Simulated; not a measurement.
# TmB2O5Cu, r2SCAN: a self-consistent calculation at fixed positions

Program: an electronic-structure code (development build), plane waves with its own PAW datasets. The cell is a known structure type with other elements put in, at an estimated volume. It was generated, and needn't be a real material.

## Input

Lengths are in Å, energies in eV and positions fractional. Keys for the starting density, mixing and convergence are left out.

```yaml
crystal:
  lattice:
    - [3.067145, 4.334677, 0.0]
    - [3.067145, -4.334677, 0.0]
    - [0.40176, 0.0, -3.734699]
  atoms:
    - { symbol: Tm, position: [0.0, 0.0, 0.0] }
    - { symbol: B, position: [0.4879, 0.8705, 0.6] }
    - { symbol: B, position: [0.1295, 0.5121, 0.4] }
    - { symbol: O, position: [0.238, 0.762, 0.5] }
    - { symbol: O, position: [0.5411, 0.0853, 0.757] }
    - { symbol: O, position: [0.9147, 0.4589, 0.243] }
    - { symbol: O, position: [0.6666, 0.7608, 0.535] }
    - { symbol: O, position: [0.2392, 0.3334, 0.465] }
    - { symbol: Cu, position: [0.5898, 0.4102, 0.5] }
kpoints:
  mp_grid: { grid: [4, 4, 5], shift: [0.5, 0.5, 0.5] }
magnetization:
  spin_polarized: false
scf:
  occupations: { method: gaussian, width: 0.019 }
  lower_state_search: standard
hamiltonian:
  pseudopotentials: { kind: paw }
  xc: r2scan
basis:
  ecutwfc: 500
```

## Result

- Free energy: -22715.5159 eV per cell, -2523.9462 eV per atom (its zero depends on the PAW datasets)
- Energy extrapolated to zero smearing: -22715.5111 eV per cell
- Valence electrons: 78
- k-points at the start of the run: 26
- Spin: not polarised

Electrons near each atom are the smooth valence density's integral over a sphere (radii in Å: Tm 1.40, B 1.15, O 0.95, Cu 1.40). The spheres may overlap, only waves up to 11 Å⁻¹ are summed, and the values aren't ionic charges.

| Atom | Electrons |
|---|---|
| Tm 1 | 20.68 |
| B 2 | 6.43 |
| B 3 | 6.43 |
| O 4 | 6.15 |
| O 5 | 6.03 |
| O 6 | 6.03 |
| O 7 | 6.05 |
| O 8 | 6.05 |
| Cu 9 | 20.07 |

Long-wave Fourier components of the smooth valence density, as its integral over the cell times exp(-iG·r), in electrons:

| h k l | d, Å | Re | Im |
|---|---|---|---|
| 0 1 0 | 4.988 | 1.90 | -5.54 |
| 1 0 0 | 4.988 | 1.90 | 5.54 |
| 1 -1 0 | 4.335 | 16.2 | -10.2 |
| 0 0 1 | 3.735 | -15.2 | 0.00 |
| 0 1 1 | 3.124 | 29.3 | 12.0 |
| 1 0 1 | 3.124 | 29.3 | -12.0 |
| 1 1 0 | 3.050 | 18.9 | 0.00 |
| 0 1 -1 | 2.872 | 30.3 | -8.08 |
| 1 0 -1 | 2.872 | 30.3 | 8.08 |
| 1 -1 1 | 2.829 | 7.35 | 7.29 |
| 1 -1 -1 | 2.829 | 7.35 | 7.29 |
| 1 -2 0 | 2.611 | 16.1 | 13.5 |
| 2 -1 0 | 2.611 | 16.1 | 13.5 |
| 1 1 1 | 2.497 | 0.33 | 0.00 |

This state isn't known to be the ground state.
